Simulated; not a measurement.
# F6NaIr2Sc, r2SCAN: a self-consistent calculation at fixed positions

Program: an electronic-structure code (development build), plane waves with its own PAW datasets. The cell is a known structure type with other elements put in, at an estimated volume. It was generated, and needn't be a real material.

## Input

Lengths are in Å, energies in eV and positions fractional. Keys for the starting density, mixing and convergence are left out.

```yaml
crystal:
  lattice:
    - [0.0, 4.05176103, 4.05176103]
    - [4.05176103, 0.0, 4.05176103]
    - [4.05176103, 4.05176103, 0.0]
  atoms:
    - { symbol: F, position: [0.767, 0.233, 0.233] }
    - { symbol: F, position: [0.233, 0.767, 0.233] }
    - { symbol: F, position: [0.233, 0.767, 0.767] }
    - { symbol: F, position: [0.767, 0.233, 0.767] }
    - { symbol: F, position: [0.233, 0.233, 0.767] }
    - { symbol: F, position: [0.767, 0.767, 0.233] }
    - { symbol: Na, position: [0.5, 0.5, 0.5] }
    - { symbol: Ir, position: [0.25, 0.25, 0.25] }
    - { symbol: Ir, position: [0.75, 0.75, 0.75] }
    - { symbol: Sc, position: [0.0, 0.0, 0.0] }
kpoints:
  mp_grid: { grid: [4, 4, 4], shift: [0.0, 0.0, 0.0] }
magnetization:
  spin_polarized: false
scf:
  occupations: { method: fermi_dirac }
  lower_state_search: "off"
hamiltonian:
  pseudopotentials: { kind: paw }
  xc: r2scan
basis:
  ecutwfc: 500
```

## Result

- Free energy: -32380.8265 eV per cell, -3238.0827 eV per atom (its zero depends on the PAW datasets)
- Energy extrapolated to zero smearing: -32380.4738 eV per cell
- Valence electrons: 96
- k-points at the start of the run: 8
- Spin: not polarised

Electrons near each atom are the smooth valence density's integral over a sphere (radii in Å: F 0.96, Na 1.40, Ir 1.40, Sc 1.40). The spheres may overlap, only waves up to 11 Å⁻¹ are summed, and the values aren't ionic charges.

| Atom | Electrons |
|---|---|
| F 1 | 6.76 |
| F 2 | 6.76 |
| F 3 | 6.76 |
| F 4 | 6.76 |
| F 5 | 6.76 |
| F 6 | 6.76 |
| Na 7 | 8.73 |
| Ir 8 | 15.25 |
| Ir 9 | 15.25 |
| Sc 10 | 11.35 |

Long-wave Fourier components of the smooth valence density, as its integral over the cell times exp(-iG·r), in electrons:

| h k l | d, Å | Re | Im |
|---|---|---|---|
| 0 0 1 | 4.679 | 4.66 | 0.00 |
| 0 1 0 | 4.679 | 4.66 | 0.00 |
| 1 0 0 | 4.679 | 4.66 | 0.00 |
| 1 1 1 | 4.679 | 4.66 | 0.00 |
| 0 1 1 | 4.052 | 2.95 | 0.00 |
| 1 0 1 | 4.052 | 2.95 | 0.00 |
| 1 1 0 | 4.052 | 2.95 | 0.00 |
| 1 2 1 | 2.865 | 21.5 | 0.00 |
| 2 1 1 | 2.865 | 21.5 | 0.00 |
| 0 1 -1 | 2.865 | 21.5 | 0.00 |
| 1 0 -1 | 2.865 | 21.5 | 0.00 |
| 1 1 2 | 2.865 | 21.5 | 0.00 |
| 1 -1 0 | 2.865 | 21.5 | 0.00 |
| 0 1 2 | 2.443 | -1.83 | 0.00 |

This state isn't known to be the ground state.
